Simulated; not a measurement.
# Co2C2O6, PBE: a self-consistent calculation at fixed positions

Program: an electronic-structure code (development build), plane waves with its own PAW datasets. The cell matches entry 1548825 of the Crystallography Open Database, at 1.012 times its volume per atom.

## Input

Lengths are in Å, energies in eV and positions fractional. Keys for the starting density, mixing and convergence are left out.

```yaml
crystal:
  lattice:
    - [4.679541, 0.0, 0.0]
    - [-2.339771, 4.052604, 0.0]
    - [0.0, -2.701733, 5.006652]
  atoms:
    - { symbol: Co, position: [0.0, 0.0, 0.0] }
    - { symbol: Co, position: [0.5, 0.0, 0.5] }
    - { symbol: C, position: [0.25, 0.5, 0.75] }
    - { symbol: C, position: [0.75, 0.5, 0.25] }
    - { symbol: O, position: [0.9734, 0.2234, 0.75] }
    - { symbol: O, position: [0.5266, 0.5, 0.75] }
    - { symbol: O, position: [0.25, 0.7766, 0.75] }
    - { symbol: O, position: [0.0266, 0.7766, 0.25] }
    - { symbol: O, position: [0.4734, 0.5, 0.25] }
    - { symbol: O, position: [0.75, 0.2234, 0.25] }
kpoints:
  mp_grid: { grid: [5, 5, 4], shift: [0.0, 0.5, 0.0] }
magnetization:
  spin_polarized: false
scf:
  occupations: { method: fermi_dirac }
  lower_state_search: "off"
hamiltonian:
  pseudopotentials: { kind: paw }
  xc: pbe
basis:
  ecutwfc: 420
```

## Result

- Free energy: -14153.3134 eV per cell, -1415.3313 eV per atom (its zero depends on the PAW datasets)
- Energy extrapolated to zero smearing: -14153.1679 eV per cell
- Valence electrons: 78
- k-points at the start of the run: 33
- Spin: not polarised

Electrons near each atom are the smooth valence density's integral over a sphere (radii in Å: Co 1.39, C 1.06, O 0.95). The spheres may overlap, only waves up to 11 Å⁻¹ are summed, and the values aren't ionic charges.

| Atom | Electrons |
|---|---|
| Co 1 | 16.47 |
| Co 2 | 16.47 |
| C 3 | 5.84 |
| C 4 | 5.84 |
| O 5 | 5.93 |
| O 6 | 5.93 |
| O 7 | 5.93 |
| O 8 | 5.93 |
| O 9 | 5.93 |
| O 10 | 5.93 |

Long-wave Fourier components of the smooth valence density, as its integral over the cell times exp(-iG·r), in electrons:

| h k l | d, Å | Re | Im |
|---|---|---|---|
| 1 0 -1 | 3.567 | 15.7 | 0.00 |
| 1 -1 1 | 3.567 | 15.7 | 0.00 |
| 0 1 0 | 3.567 | 15.7 | 0.00 |
| 0 1 -2 | 2.754 | 33.1 | 0.00 |
| 1 0 1 | 2.754 | 33.1 | 0.00 |
| 1 -1 -1 | 2.754 | 33.1 | 0.00 |
| 0 0 2 | 2.503 | -3.76 | 0.00 |
| 1 -2 1 | 2.340 | 15.3 | 0.00 |
| 2 -1 0 | 2.340 | 15.3 | 0.00 |
| 1 1 -1 | 2.340 | 15.3 | 0.00 |
| 1 -2 2 | 2.120 | 14.9 | 0.00 |
| 2 -1 1 | 2.120 | -14.9 | 0.00 |
| 2 -1 -1 | 2.120 | 14.9 | 0.00 |
| 1 1 0 | 2.120 | 14.9 | 0.00 |

This state isn't known to be the ground state.
